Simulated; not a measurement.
# Ru2O4, PBE +U: a self-consistent calculation at fixed positions

Program: an electronic-structure code (development build), plane waves with its own PAW datasets. The cell is a known structure type with other elements put in, at an estimated volume. It was generated, and needn't be a real material.

## Input

Lengths are in Å, energies in eV and positions fractional. Keys for the starting density, mixing and convergence are left out.

```yaml
crystal:
  lattice:
    - [4.65884456, 0.0, 0.0]
    - [0.0, 4.65884456, 0.0]
    - [0.0, 0.0, 3.06249928]
  atoms:
    - { symbol: Ru, position: [0.0, 0.0, 0.0], spin: 4.0 }
    - { symbol: Ru, position: [0.5, 0.5, 0.5], spin: 4.0 }
    - { symbol: O, position: [0.304, 0.304, 0.0] }
    - { symbol: O, position: [0.696, 0.696, 0.0] }
    - { symbol: O, position: [0.804, 0.196, 0.5] }
    - { symbol: O, position: [0.196, 0.804, 0.5] }
kpoints:
  mp_grid: { grid: [4, 4, 6], shift: [0.0, 0.0, 0.5] }
magnetization:
  spin_polarized: true
scf:
  occupations: { method: gaussian, width: 0.0319 }
hamiltonian:
  pseudopotentials: { kind: paw }
  xc: pbe
  hubbard:
    projectors: all-electron-ortho-atomic
    sites: [{ species: Ru, l: d, u_eff: 1.33 }]
basis:
  ecutwfc: 420
```

## Result

- Free energy: -14020.7596 eV per cell, -2336.7933 eV per atom (its zero depends on the PAW datasets)
- Energy extrapolated to zero smearing: -14020.7593 eV per cell
- Valence electrons: 56
- k-points at the start of the run: 48 (the crystal's symmetry wasn't imposed)
- Spin: collinear
- Total spin moment of the cell: about 0.0 μB

Electrons near each atom are the smooth valence density's integral over a sphere (radii in Å: Ru 1.40, O 0.95). The spheres may overlap, only waves up to 11 Å⁻¹ are summed, and the values aren't ionic charges. The spin moments are the program's own, from other spheres that don't overlap.

| Atom | Electrons | Spin moment, μB |
|---|---|---|
| Ru 1 | 15.59 | 0.66 |
| Ru 2 | 15.59 | -0.66 |
| O 3 | 5.69 | -0.04 |
| O 4 | 5.69 | -0.04 |
| O 5 | 5.69 | 0.04 |
| O 6 | 5.69 | 0.04 |

Long-wave Fourier components of the smooth valence density, as its integral over the cell times exp(-iG·r), in electrons:

| h k l | d, Å | Re | Im |
|---|---|---|---|
| 1 1 0 | 3.294 | 22.5 | 0.00 |
| 1 -1 0 | 3.294 | 22.5 | 0.00 |
| 0 1 1 | 2.559 | 11.0 | 0.00 |
| 0 1 -1 | 2.559 | 11.0 | 0.00 |
| 1 0 1 | 2.559 | 11.0 | 0.00 |
| 1 0 -1 | 2.559 | 11.0 | 0.00 |
| 0 2 0 | 2.329 | 3.41 | 0.00 |
| 2 0 0 | 2.329 | 3.41 | 0.00 |
| 1 1 1 | 2.243 | -12.1 | 0.00 |
| 1 1 -1 | 2.243 | -12.1 | 0.00 |
| 1 -1 1 | 2.243 | 12.1 | 0.00 |
| 1 -1 -1 | 2.243 | 12.1 | 0.00 |
| 1 2 0 | 2.083 | 7.57 | 0.00 |
| 1 -2 0 | 2.083 | -7.57 | 0.00 |

This state isn't known to be the ground state.
